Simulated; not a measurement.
# Li, r2SCAN: a self-consistent calculation at fixed positions

Program: an electronic-structure code (development build), plane waves with its own PAW datasets. The cell matches entry 9011004 of the Crystallography Open Database, at 1.024 times its volume per atom.

## Input

Lengths are in Å, energies in eV and positions fractional. Keys for the starting density, mixing and convergence are left out.

```yaml
crystal:
  lattice:
    - [-1.75919262, 1.75919262, 1.75919262]
    - [1.75919262, -1.75919262, 1.75919262]
    - [1.75919262, 1.75919262, -1.75919262]
  atoms:
    - { symbol: Li, position: [0.0, 0.0, 0.0] }
kpoints:
  mp_grid: { grid: [7, 7, 7], shift: [0.0, 0.0, 0.0] }
magnetization:
  spin_polarized: false
scf:
  occupations: { method: fermi_dirac }
  lower_state_search: "off"
hamiltonian:
  pseudopotentials: { kind: paw }
  xc: r2scan
basis:
  ecutwfc: 500
```

## Result

- Free energy: -205.1427 eV per cell, -205.1427 eV per atom (its zero depends on the PAW datasets)
- Energy extrapolated to zero smearing: -205.1347 eV per cell
- Valence electrons: 3
- k-points at the start of the run: 20
- Spin: not polarised

Electrons near each atom are the smooth valence density's integral over a sphere (radii in Å: Li 1.40). The spheres may overlap, only waves up to 11 Å⁻¹ are summed, and the values aren't ionic charges.

| Atom | Electrons |
|---|---|
| Li 1 | 2.44 |

Long-wave Fourier components of the smooth valence density, as its integral over the cell times exp(-iG·r), in electrons:

| h k l | d, Å | Re | Im |
|---|---|---|---|
| 0 0 1 | 2.488 | 1.64 | 0.00 |
| 0 1 0 | 2.488 | 1.64 | 0.00 |
| 0 1 -1 | 2.488 | 1.64 | 0.00 |
| 1 0 0 | 2.488 | 1.64 | 0.00 |
| 1 0 -1 | 2.488 | 1.64 | 0.00 |
| 1 -1 0 | 2.488 | 1.64 | 0.00 |
| 1 1 -1 | 1.759 | 1.40 | 0.00 |
| 1 -1 1 | 1.759 | 1.40 | 0.00 |
| 1 -1 -1 | 1.759 | 1.40 | 0.00 |
| 0 1 1 | 1.436 | 1.19 | 0.00 |
| 0 1 -2 | 1.436 | 1.19 | 0.00 |
| 0 2 -1 | 1.436 | 1.19 | 0.00 |
| 1 0 1 | 1.436 | 1.19 | 0.00 |
| 1 0 -2 | 1.436 | 1.19 | 0.00 |

This state isn't known to be the ground state.
